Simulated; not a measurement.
# Hf2Si2Se2, r2SCAN: a self-consistent calculation at fixed positions

Program: an electronic-structure code (development build), plane waves with its own PAW datasets. The cell is a known structure type with other elements put in, at an estimated volume. It was generated, and needn't be a real material.

## Input

Lengths are in Å, energies in eV and positions fractional. Keys for the starting density, mixing and convergence are left out.

```yaml
crystal:
  lattice:
    - [3.515353, 0.0, 0.0]
    - [0.0, 3.515353, 0.0]
    - [0.0, 0.0, 9.319997]
  atoms:
    - { symbol: Hf, position: [0.0, 0.5, 0.217] }
    - { symbol: Hf, position: [0.5, 0.0, 0.783] }
    - { symbol: Si, position: [0.0, 0.0, 0.0] }
    - { symbol: Si, position: [0.5, 0.5, 0.0] }
    - { symbol: Se, position: [0.0, 0.5, 0.645] }
    - { symbol: Se, position: [0.5, 0.0, 0.355] }
kpoints:
  mp_grid: { grid: [5, 5, 2], shift: [0.5, 0.5, 0.5] }
magnetization:
  spin_polarized: false
scf:
  occupations: { method: fermi_dirac }
  lower_state_search: "off"
hamiltonian:
  pseudopotentials: { kind: paw }
  xc: r2scan
basis:
  ecutwfc: 500
```

## Result

- Free energy: -43706.7968 eV per cell, -7284.4661 eV per atom (its zero depends on the PAW datasets)
- Energy extrapolated to zero smearing: -43706.7740 eV per cell
- Valence electrons: 92
- k-points at the start of the run: 6
- Spin: not polarised

Electrons near each atom are the smooth valence density's integral over a sphere (radii in Å: Hf 1.40, Si 1.40, Se 1.40). The spheres may overlap, only waves up to 11 Å⁻¹ are summed, and the values aren't ionic charges.

| Atom | Electrons |
|---|---|
| Hf 1 | 24.01 |
| Hf 2 | 24.01 |
| Si 3 | 3.86 |
| Si 4 | 3.86 |
| Se 5 | 15.15 |
| Se 6 | 15.15 |

Long-wave Fourier components of the smooth valence density, as its integral over the cell times exp(-iG·r), in electrons:

| h k l | d, Å | Re | Im |
|---|---|---|---|
| 0 0 1 | 9.320 | -1.50 | 0.00 |
| 0 0 2 | 4.660 | -41.2 | 0.00 |
| 0 1 1 | 3.289 | 0.00 | 17.7 |
| 0 1 -1 | 3.289 | 0.00 | -17.7 |
| 1 0 1 | 3.289 | 0.00 | -17.7 |
| 1 0 -1 | 3.289 | 0.00 | 17.7 |
| 0 0 3 | 3.107 | 1.85 | 0.00 |
| 0 1 2 | 2.806 | 0.00 | 33.8 |
| 0 1 -2 | 2.806 | 0.00 | -33.8 |
| 1 0 2 | 2.806 | 0.00 | -33.8 |
| 1 0 -2 | 2.806 | 0.00 | 33.8 |
| 1 1 0 | 2.486 | -47.9 | 0.00 |
| 1 -1 0 | 2.486 | -47.9 | 0.00 |
| 1 1 1 | 2.402 | 6.11 | 0.00 |

This state isn't known to be the ground state.
